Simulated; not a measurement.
# O9P3KNi, PBE +U: a self-consistent calculation at fixed positions

Program: an electronic-structure code (development build), plane waves with its own PAW datasets. The cell matches entry 1526546 of the Crystallography Open Database, at 1.014 times its volume per atom.

## Input

Lengths are in Å, energies in eV and positions fractional. Keys for the starting density, mixing and convergence are left out.

```yaml
crystal:
  lattice:
    - [5.06190254, 2.92249014, 2.33178078]
    - [-5.06190254, 2.92249014, 2.33178078]
    - [0.0, -5.84498027, 2.33178078]
  atoms:
    - { symbol: O, position: [0.6401, 0.9022, 0.9425] }
    - { symbol: O, position: [0.9425, 0.6401, 0.9022] }
    - { symbol: O, position: [0.9022, 0.9425, 0.6401] }
    - { symbol: P, position: [0.4795, 0.0311, 0.8974] }
    - { symbol: P, position: [0.8974, 0.4795, 0.0311] }
    - { symbol: P, position: [0.0311, 0.8974, 0.4795] }
    - { symbol: O, position: [0.2751, 0.8695, 0.6217] }
    - { symbol: O, position: [0.6217, 0.2751, 0.8695] }
    - { symbol: O, position: [0.8695, 0.6217, 0.2751] }
    - { symbol: K, position: [0.4933, 0.4933, 0.4933] }
    - { symbol: O, position: [0.3653, 0.0995, 0.0686] }
    - { symbol: O, position: [0.0686, 0.3653, 0.0995] }
    - { symbol: O, position: [0.0995, 0.0686, 0.3653] }
    - { symbol: Ni, position: [0.0, 0.0, 0.0] }
kpoints:
  mp_grid: { grid: [4, 4, 4], shift: [0.0, 0.0, 0.0] }
magnetization:
  spin_polarized: true
scf:
  occupations: { method: fermi_dirac }
hamiltonian:
  pseudopotentials: { kind: paw }
  xc: pbe
  hubbard:
    projectors: all-electron-ortho-atomic
    sites: [{ species: Ni, l: d, u_eff: 3.9 }]
basis:
  ecutwfc: 420
```

## Result

- Free energy: -14756.5994 eV per cell, -1054.0428 eV per atom (its zero depends on the PAW datasets)
- Energy extrapolated to zero smearing: -14756.5994 eV per cell
- Valence electrons: 96
- k-points at the start of the run: 14
- Spin: collinear
- Total spin moment of the cell: about 2.0 μB

Electrons near each atom are the smooth valence density's integral over a sphere (radii in Å: O 0.95, P 1.39, K 1.40, Ni 1.38). The spheres may overlap, only waves up to 11 Å⁻¹ are summed, and the values aren't ionic charges. The spin moments are the program's own, from other spheres that don't overlap.

| Atom | Electrons | Spin moment, μB |
|---|---|---|
| O 1 | 5.93 | 0.03 |
| O 2 | 5.93 | 0.03 |
| O 3 | 5.93 | 0.03 |
| P 4 | 9.56 | 0.00 |
| P 5 | 9.56 | 0.00 |
| P 6 | 9.56 | 0.00 |
| O 7 | 6.01 | 0.00 |
| O 8 | 6.01 | 0.00 |
| O 9 | 6.01 | 0.00 |
| K 10 | 7.83 | 0.00 |
| O 11 | 5.93 | 0.03 |
| O 12 | 5.93 | 0.03 |
| O 13 | 5.93 | 0.03 |
| Ni 14 | 17.51 | 1.71 |

Eigenvalues of the Hubbard occupation matrices (spin up; spin down):

- Ni 14 3d: 0.99 0.99 1.00 1.00 1.00; 0.13 0.13 1.00 1.00 1.00

Long-wave Fourier components of the smooth valence density, as the integral over the cell of the density times exp(-iG·r), in electrons:

| h k l | d, Å | Re | Im |
|---|---|---|---|
| 0 0 1 | 5.468 | 22.6 | 2.73 |
| 0 1 0 | 5.468 | 22.6 | 2.73 |
| 1 0 0 | 5.468 | 22.6 | 2.73 |
| 0 1 -1 | 5.062 | 18.1 | -17.3 |
| 1 0 -1 | 5.062 | 18.1 | 17.3 |
| 1 -1 0 | 5.062 | 18.1 | -17.3 |
| 1 1 -1 | 3.715 | -5.10 | -6.26 |
| 1 -1 1 | 3.715 | -5.10 | -6.26 |
| 1 -1 -1 | 3.715 | -5.10 | 6.26 |
| 0 1 1 | 3.249 | 7.01 | -0.57 |
| 1 0 1 | 3.249 | 7.01 | -0.57 |
| 1 1 0 | 3.249 | 7.01 | -0.57 |
| 0 1 -2 | 2.995 | 13.8 | 1.33 |
| 1 0 -2 | 2.995 | 16.1 | -0.10 |

This state isn't known to be the ground state.
